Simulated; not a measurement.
# B2Ir3Lu, a composed functional: a self-consistent calculation at fixed positions

Program: an electronic-structure code (development build), plane waves with its own PAW datasets. The cell is a known structure type with other elements put in, at an estimated volume. It was generated, and needn't be a real material.

## Input

Lengths are in Å, energies in eV and positions fractional. Keys for the starting density, mixing and convergence are left out.

```yaml
crystal:
  lattice:
    - [5.498243, 0.0, 0.0]
    - [-2.749121, 4.76162, 0.0]
    - [0.0, 0.0, 3.088289]
  atoms:
    - { symbol: B, position: [0.3333, 0.6667, 0.0] }
    - { symbol: B, position: [0.6666, 0.3333, 0.0] }
    - { symbol: Ir, position: [0.5, 0.0, 0.5] }
    - { symbol: Ir, position: [0.5, 0.5, 0.5] }
    - { symbol: Ir, position: [0.0, 0.5, 0.5] }
    - { symbol: Lu, position: [0.0, 0.0, 0.0] }
kpoints:
  mp_grid: { grid: [4, 4, 6], shift: [0.0, 0.0, 0.0] }
magnetization:
  spin_polarized: false
scf:
  occupations: { method: fermi_dirac, width: 0.0205 }
  lower_state_search: "off"
hamiltonian:
  pseudopotentials: { kind: paw }
  xc: { exchange: { b88: 0.39, rpw86: 0.61 }, correlation: lda }
basis:
  ecutwfc: 420
```

## Result

- Free energy: -51459.9144 eV per cell, -8576.6524 eV per atom (its zero depends on the PAW datasets)
- Energy extrapolated to zero smearing: -51459.9110 eV per cell
- Valence electrons: 82
- k-points at the start of the run: 28
- Spin: not polarised

Electrons near each atom are the smooth valence density's integral over a sphere (radii in Å: B 1.15, Ir 1.40, Lu 1.40). The spheres may overlap, only waves up to 11 Å⁻¹ are summed, and the values aren't ionic charges.

| Atom | Electrons |
|---|---|
| B 1 | 3.21 |
| B 2 | 3.21 |
| Ir 3 | 16.34 |
| Ir 4 | 16.34 |
| Ir 5 | 16.34 |
| Lu 6 | 22.91 |

Long-wave Fourier components of the smooth valence density, as the integral over the cell of the density times exp(-iG·r), in electrons:

| h k l | d, Å | Re | Im |
|---|---|---|---|
| 0 1 0 | 4.762 | 5.22 | 0.00 |
| 1 0 0 | 4.762 | 5.22 | 0.00 |
| 1 -1 0 | 4.762 | 5.22 | 0.00 |
| 0 0 1 | 3.088 | -10.4 | 0.00 |
| 1 1 0 | 2.749 | 9.37 | 0.00 |
| 1 -2 0 | 2.749 | 9.37 | 0.00 |
| 2 -1 0 | 2.749 | 9.37 | 0.00 |
| 0 1 1 | 2.591 | 23.0 | 0.00 |
| 0 1 -1 | 2.591 | 23.0 | 0.00 |
| 1 0 1 | 2.591 | 23.0 | 0.00 |
| 1 0 -1 | 2.591 | 23.0 | 0.00 |
| 1 -1 1 | 2.591 | 23.0 | 0.00 |
| 1 -1 -1 | 2.591 | 23.0 | 0.00 |
| 0 2 0 | 2.381 | 36.4 | 0.00 |

This state isn't known to be the ground state.
